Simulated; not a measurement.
# Si4Dy4Al6, PBE: a self-consistent calculation at fixed positions

Program: an electronic-structure code (development build), plane waves with its own PAW datasets. The cell is strained, with displaced atoms. It was generated, and needn't be a real material.

## Input

Lengths are in Å, energies in eV and positions fractional. Keys for the starting density, mixing and convergence are left out.

```yaml
crystal:
  lattice:
    - [4.894015, 5.946357, -0.025723]
    - [5.039317, -2.104094, 0.064805]
    - [1.189187, 0.049847, -6.254768]
  atoms:
    - { symbol: Si, position: [0.050231, 0.147143, 0.346611] }
    - { symbol: Si, position: [0.556009, 0.617971, 0.360926] }
    - { symbol: Si, position: [0.473123, 0.323546, 0.612783] }
    - { symbol: Si, position: [0.95459, 0.862825, 0.652907] }
    - { symbol: Dy, position: [0.308224, 0.92964, 0.681123] }
    - { symbol: Dy, position: [0.820904, 0.429737, 0.636464] }
    - { symbol: Dy, position: [0.17031, 0.548776, 0.34636] }
    - { symbol: Dy, position: [0.715525, 0.054786, 0.272702] }
    - { symbol: Al, position: [0.989395, 0.027217, 0.999297] }
    - { symbol: Al, position: [0.528091, 0.504918, 0.999553] }
    - { symbol: Al, position: [0.149786, 0.47049, 0.851437] }
    - { symbol: Al, position: [0.630809, 0.998221, 0.873654] }
    - { symbol: Al, position: [0.358043, 0.033665, 0.130126] }
    - { symbol: Al, position: [0.8612, 0.543336, 0.135545] }
kpoints:
  mp_grid: { grid: [3, 4, 3], shift: [0.5, 0.5, 0.5] }
magnetization:
  spin_polarized: false
scf:
  occupations: { method: fermi_dirac }
  lower_state_search: "off"
hamiltonian:
  pseudopotentials: { kind: paw }
  xc: pbe
basis:
  ecutwfc: 420
```

## Result

- Free energy: -48180.2656 eV per cell, -3441.4475 eV per atom (its zero depends on the PAW datasets)
- Energy extrapolated to zero smearing: -48178.8218 eV per cell
- Valence electrons: 114
- k-points at the start of the run: 18
- Spin: not polarised

Electrons near each atom are the smooth valence density's integral over a sphere (radii in Å: Si 1.40, Dy 1.40, Al 1.40). The spheres may overlap, only waves up to 11 Å⁻¹ are summed, and the values aren't ionic charges.

| Atom | Electrons |
|---|---|
| Si 1 | 3.71 |
| Si 2 | 3.66 |
| Si 3 | 3.63 |
| Si 4 | 3.56 |
| Dy 5 | 18.06 |
| Dy 6 | 18.13 |
| Dy 7 | 18.10 |
| Dy 8 | 18.21 |
| Al 9 | 2.29 |
| Al 10 | 2.11 |
| Al 11 | 2.16 |
| Al 12 | 2.33 |
| Al 13 | 2.17 |
| Al 14 | 2.27 |

Long-wave Fourier components of the smooth valence density, as its integral over the cell times exp(-iG·r), in electrons:

| h k l | d, Å | Re | Im |
|---|---|---|---|
| 1 0 0 | 7.345 | 5.99 | 2.11 |
| 0 0 1 | 6.263 | -29.5 | -2.91 |
| 0 1 0 | 5.186 | 0.05 | -1.80 |
| 1 0 1 | 4.985 | 1.04 | 0.04 |
| 1 1 0 | 4.920 | 2.10 | -0.45 |
| 1 0 -1 | 4.573 | -12.2 | 5.58 |
| 0 1 1 | 4.270 | 7.65 | 0.39 |
| 1 1 1 | 4.257 | 43.8 | 6.78 |
| 1 -1 0 | 3.776 | -34.5 | 2.34 |
| 0 1 -1 | 3.766 | 11.9 | -0.42 |
| 2 0 0 | 3.672 | -33.5 | 1.78 |
| 1 1 -1 | 3.571 | -43.2 | 3.57 |
| 2 1 0 | 3.481 | -4.11 | 5.94 |
| 1 -1 -1 | 3.304 | -19.5 | 5.33 |

This state isn't known to be the ground state.
